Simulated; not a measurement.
# Pd3Tm, a composed functional: a self-consistent calculation at fixed positions

Program: an electronic-structure code (development build), plane waves with its own PAW datasets. The cell matches entry 1523655 of the Crystallography Open Database, at 1.023 times its volume per atom.

## Input

Lengths are in Å, energies in eV and positions fractional. Keys for the starting density, mixing and convergence are left out.

```yaml
crystal:
  lattice:
    - [4.077753, 0.0, 0.0]
    - [0.0, 4.077753, 0.0]
    - [0.0, 0.0, 4.077753]
  atoms:
    - { symbol: Pd, position: [0.0, 0.5, 0.5] }
    - { symbol: Pd, position: [0.5, 0.0, 0.5] }
    - { symbol: Pd, position: [0.5, 0.5, 0.0] }
    - { symbol: Tm, position: [0.0, 0.0, 0.0] }
kpoints:
  mp_grid: { grid: [5, 5, 5], shift: [0.0, 0.0, 0.0] }
magnetization:
  spin_polarized: false
scf:
  occupations: { method: gaussian, width: 0.046 }
  lower_state_search: "off"
hamiltonian:
  pseudopotentials: { kind: paw }
  xc:
    exchange: { pbe: { weight: 1.0, kappa: 1.081, mu: 0.1449 } }
    correlation: pbe
basis:
  ecutwfc: 420
```

## Result

- Free energy: -33567.5001 eV per cell, -8391.8750 eV per atom (its zero depends on the PAW datasets)
- Energy extrapolated to zero smearing: -33567.4856 eV per cell
- Valence electrons: 77
- k-points at the start of the run: 10
- Spin: not polarised

Electrons near each atom are the smooth valence density's integral over a sphere (radii in Å: Pd 1.40, Tm 1.40). The spheres may overlap, only waves up to 11 Å⁻¹ are summed, and the values aren't ionic charges.

| Atom | Electrons |
|---|---|
| Pd 1 | 17.28 |
| Pd 2 | 17.28 |
| Pd 3 | 17.28 |
| Tm 4 | 21.05 |

Long-wave Fourier components of the smooth valence density, as its integral over the cell times exp(-iG·r), in electrons:

| h k l | d, Å | Re | Im |
|---|---|---|---|
| 0 0 1 | 4.078 | 4.16 | 0.00 |
| 0 1 0 | 4.078 | 4.16 | 0.00 |
| 1 0 0 | 4.078 | 4.16 | 0.00 |
| 0 1 1 | 2.883 | 4.10 | 0.00 |
| 0 1 -1 | 2.883 | 4.10 | 0.00 |
| 1 0 1 | 2.883 | 4.10 | 0.00 |
| 1 0 -1 | 2.883 | 4.10 | 0.00 |
| 1 1 0 | 2.883 | 4.10 | 0.00 |
| 1 -1 0 | 2.883 | 4.10 | 0.00 |
| 1 1 1 | 2.354 | 40.9 | 0.00 |
| 1 1 -1 | 2.354 | 40.9 | 0.00 |
| 1 -1 1 | 2.354 | 40.9 | 0.00 |
| 1 -1 -1 | 2.354 | 40.9 | 0.00 |
| 0 0 2 | 2.039 | 34.6 | 0.00 |

This state isn't known to be the ground state.
